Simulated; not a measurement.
# MoI4, r2SCAN: a self-consistent calculation at fixed positions

Program: an electronic-structure code (development build), plane waves with its own PAW datasets. The system is an isolated atom, molecule or cluster in a periodic box.

## Input

Lengths are in Å, energies in eV and positions fractional. Keys for the starting density, mixing and convergence are left out.

```yaml
crystal:
  lattice:
    - [14.351684, 0.0, 0.0]
    - [0.0, 14.456121, 0.0]
    - [0.0, 0.0, 14.116513]
  atoms:
    - { symbol: Mo, position: [0.52348991, 0.532090176, 0.547725144], spin: 2 }
    - { symbol: I, position: [0.488413322, 0.596125313, 0.34650845] }
    - { symbol: I, position: [0.340830472, 0.531150454, 0.65349155] }
    - { symbol: I, position: [0.659169528, 0.661631824, 0.64222612] }
    - { symbol: I, position: [0.605160948, 0.338368176, 0.544246735] }
kpoints:
  mp_grid: { grid: [1, 1, 1], shift: [0.0, 0.0, 0.0] }
magnetization:
  spin_polarized: true
scf:
  occupations: { method: gaussian, width: 0.06 }
hamiltonian:
  pseudopotentials: { kind: paw }
  xc: r2scan
basis:
  ecutwfc: 500
```

## Result

- Free energy: -35077.5461 eV per cell, -7015.5092 eV per atom (its zero depends on the PAW datasets)
- Energy extrapolated to zero smearing: -35077.5461 eV per cell
- Valence electrons: 82
- k-points at the start of the run: 1
- Spin: collinear
- Total spin moment of the cell: about 2.0 μB

Electrons near each atom are the smooth valence density's integral over a sphere (radii in Å: Mo 1.40, I 1.40). The spheres may overlap, only waves up to 11 Å⁻¹ are summed, and the values aren't ionic charges. The spin moments are the program's own, from other spheres that don't overlap.

| Atom | Electrons | Spin moment, μB |
|---|---|---|
| Mo 1 | 11.88 | 2.36 |
| I 2 | 14.97 | -0.13 |
| I 3 | 14.97 | -0.12 |
| I 4 | 14.98 | -0.12 |
| I 5 | 14.97 | -0.13 |

Long-wave Fourier components of the smooth valence density, as its integral over the cell times exp(-iG·r), in electrons:

| h k l | d, Å | Re | Im |
|---|---|---|---|
| 0 1 0 | 14.456 | -60.5 | 15.3 |
| 1 0 0 | 14.352 | -60.8 | 10.9 |
| 0 0 1 | 14.117 | -58.0 | 21.4 |
| 1 1 0 | 10.185 | 45.5 | -9.99 |
| 1 -1 0 | 10.185 | 45.9 | 9.97 |
| 0 1 1 | 10.100 | 39.5 | -19.7 |
| 0 1 -1 | 10.100 | 44.9 | 9.86 |
| 1 0 1 | 10.064 | 40.4 | -19.4 |
| 1 0 -1 | 10.064 | 47.7 | -3.36 |
| 1 1 1 | 8.260 | -40.0 | 5.96 |
| 1 1 -1 | 8.260 | -30.1 | 5.72 |
| 1 -1 1 | 8.260 | -30.5 | 10.4 |
| 1 -1 -1 | 8.260 | -30.4 | -9.86 |
| 0 2 0 | 7.228 | 17.2 | -24.9 |

This state isn't known to be the ground state.
